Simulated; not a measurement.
# Tm4Ge8, r2SCAN: a self-consistent calculation at fixed positions

Program: an electronic-structure code (development build), plane waves with its own PAW datasets. The cell is strained, with displaced atoms. It was generated, and needn't be a real material.

## Input

Lengths are in Å, energies in eV and positions fractional. Keys for the starting density, mixing and convergence are left out.

```yaml
crystal:
  lattice:
    - [3.983437, 0.020654, -0.04709]
    - [1.951106, -7.658382, 0.060993]
    - [0.090962, 0.083046, -7.885959]
  atoms:
    - { symbol: Tm, position: [0.109184, 0.807276, 0.374759], spin: 2.0 }
    - { symbol: Tm, position: [0.06444, 0.791537, 0.867411], spin: 2.0 }
    - { symbol: Tm, position: [0.88544, 0.207254, 0.107882], spin: 2.0 }
    - { symbol: Tm, position: [0.90064, 0.194167, 0.644147], spin: 2.0 }
    - { symbol: Ge, position: [0.749384, 0.510716, 0.371365] }
    - { symbol: Ge, position: [0.684812, 0.495263, 0.876251] }
    - { symbol: Ge, position: [0.244396, 0.454655, 0.130889] }
    - { symbol: Ge, position: [0.2801, 0.494336, 0.619692] }
    - { symbol: Ge, position: [0.407292, 0.111584, 0.385268] }
    - { symbol: Ge, position: [0.418528, 0.107082, 0.888659] }
    - { symbol: Ge, position: [0.594211, 0.877207, 0.095723] }
    - { symbol: Ge, position: [0.541371, 0.897736, 0.622155] }
kpoints:
  mp_grid: { grid: [5, 3, 3], shift: [0.0, 0.0, 0.5] }
magnetization:
  spin_polarized: true
scf:
  occupations: { method: fermi_dirac }
hamiltonian:
  pseudopotentials: { kind: paw }
  xc: r2scan
basis:
  ecutwfc: 500
```

## Result

- Free energy: -86119.9353 eV per cell, -7176.6613 eV per atom (its zero depends on the PAW datasets)
- Energy extrapolated to zero smearing: -86119.7626 eV per cell
- Valence electrons: 204
- k-points at the start of the run: 23
- Spin: collinear

Electrons near each atom are the smooth valence density's integral over a sphere (radii in Å: Tm 1.40, Ge 1.40). The spheres may overlap, only waves up to 11 Å⁻¹ are summed, and the values aren't ionic charges. The spin moments are the program's own, from other spheres that don't overlap.

| Atom | Electrons | Spin moment, μB |
|---|---|---|
| Tm 1 | 20.83 | 1.70 |
| Tm 2 | 20.92 | 1.70 |
| Tm 3 | 20.99 | 1.72 |
| Tm 4 | 20.87 | 1.71 |
| Ge 5 | 12.84 | -0.01 |
| Ge 6 | 12.92 | -0.01 |
| Ge 7 | 12.89 | 0.00 |
| Ge 8 | 12.88 | -0.01 |
| Ge 9 | 12.98 | -0.01 |
| Ge 10 | 13.27 | -0.01 |
| Ge 11 | 13.12 | -0.01 |
| Ge 12 | 13.16 | -0.01 |

Long-wave Fourier components of the smooth valence density, as the integral over the cell of the density times exp(-iG·r), in electrons:

| h k l | d, Å | Re | Im |
|---|---|---|---|
| 0 0 1 | 7.883 | 3.96 | 4.67 |
| 0 1 0 | 7.667 | 14.4 | -3.31 |
| 0 1 -1 | 5.556 | -0.15 | -7.97 |
| 0 1 1 | 5.438 | -0.78 | -1.42 |
| 0 0 2 | 3.942 | 5.15 | 1.37 |
| 1 0 0 | 3.864 | 13.3 | 0.72 |
| 1 1 0 | 3.845 | 15.4 | 0.46 |
| 0 2 0 | 3.833 | -8.14 | 5.85 |
| 0 1 -2 | 3.536 | 46.2 | -0.74 |
| 1 0 1 | 3.509 | -1.19 | 7.38 |
| 1 1 1 | 3.479 | -3.88 | 8.81 |
| 0 2 -1 | 3.477 | -12.8 | 4.03 |
| 0 1 2 | 3.475 | -35.9 | 0.20 |
| 1 1 -1 | 3.433 | -0.81 | -3.08 |

This state isn't known to be the ground state. An open f shell has many self-consistent states, and a run often ends in a higher one.
